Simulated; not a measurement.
# O6Sr2MnW, PBE +U: a self-consistent calculation at fixed positions

Program: an electronic-structure code (development build), plane waves with its own PAW datasets. The cell is a known structure type with other elements put in, at an estimated volume. It was generated, and needn't be a real material.

## Input

Lengths are in Å, energies in eV and positions fractional. Keys for the starting density, mixing and convergence are left out.

```yaml
crystal:
  lattice:
    - [0.0, 5.41798, 0.0]
    - [5.41798, 0.0, 0.0]
    - [2.70899, 2.70899, -4.199637]
  atoms:
    - { symbol: O, position: [0.2261, 0.2261, 0.5478] }
    - { symbol: O, position: [0.7739, 0.7739, 0.4522] }
    - { symbol: Sr, position: [0.75, 0.25, 0.5] }
    - { symbol: Sr, position: [0.25, 0.75, 0.5] }
    - { symbol: O, position: [0.2872, 0.207, 0.0] }
    - { symbol: O, position: [0.207, 0.7128, 0.0] }
    - { symbol: O, position: [0.7128, 0.793, 0.0] }
    - { symbol: O, position: [0.793, 0.2872, 0.0] }
    - { symbol: Mn, position: [0.5, 0.5, 0.0] }
    - { symbol: W, position: [0.0, 0.0, 0.0] }
kpoints:
  mp_grid: { grid: [4, 4, 4], shift: [0.0, 0.0, 0.0] }
magnetization:
  spin_polarized: true
scf:
  occupations: { method: fermi_dirac }
hamiltonian:
  pseudopotentials: { kind: paw }
  xc: pbe
  hubbard:
    projectors: all-electron-ortho-atomic
    sites:
      - { species: Mn, l: d, u_eff: 4.95 }
      - { species: W, l: d, u_eff: 1.05 }
      - { species: O, l: p, u_eff: 0.0 }
    v: [{ species: [Mn, O], l: [d, p], v: 1.14, r_cut: 2.354 }]
basis:
  ecutwfc: 420
```

## Result

- Free energy: -24783.6653 eV per cell, -2478.3665 eV per atom (its zero depends on the PAW datasets)
- Energy extrapolated to zero smearing: -24783.6557 eV per cell
- Valence electrons: 85
- k-points at the start of the run: 36 (the crystal's symmetry wasn't imposed)
- Spin: collinear
- Total spin moment of the cell: about 4.9 μB

Electrons near each atom are the smooth valence density's integral over a sphere (radii in Å: O 0.95, Sr 1.40, Mn 1.40, W 1.40). The spheres may overlap, only waves up to 11 Å⁻¹ are summed, and the values aren't ionic charges. The spin moments are the program's own, from other spheres that don't overlap.

| Atom | Electrons | Spin moment, μB |
|---|---|---|
| O 1 | 5.77 | 0.04 |
| O 2 | 5.77 | 0.04 |
| Sr 3 | 8.06 | 0.00 |
| Sr 4 | 8.06 | 0.00 |
| O 5 | 5.80 | 0.03 |
| O 6 | 5.80 | 0.03 |
| O 7 | 5.80 | 0.03 |
| O 8 | 5.80 | 0.03 |
| Mn 9 | 14.88 | 3.88 |
| W 10 | 13.67 | 0.06 |

Long-wave Fourier components of the smooth valence density, as the integral over the cell of the density times exp(-iG·r), in electrons:

| h k l | d, Å | Re | Im |
|---|---|---|---|
| 0 1 0 | 4.553 | -0.42 | 0.00 |
| 0 1 1 | 4.553 | -0.42 | 0.00 |
| 1 0 0 | 4.553 | -0.42 | 0.00 |
| 1 0 1 | 4.553 | -0.42 | 0.00 |
| 0 0 1 | 4.200 | 19.9 | 0.00 |
| 1 1 1 | 3.831 | 17.6 | 0.00 |
| 1 -1 0 | 3.831 | 17.6 | 0.00 |
| 1 1 0 | 2.830 | 15.8 | 0.00 |
| 1 1 2 | 2.830 | 15.8 | 0.00 |
| 1 -1 1 | 2.830 | 15.8 | 0.00 |
| 1 -1 -1 | 2.830 | 15.8 | 0.00 |
| 0 2 1 | 2.709 | 17.9 | 0.00 |
| 2 0 1 | 2.709 | 17.9 | 0.00 |
| 0 1 2 | 2.487 | -6.69 | 0.00 |

This state isn't known to be the ground state.
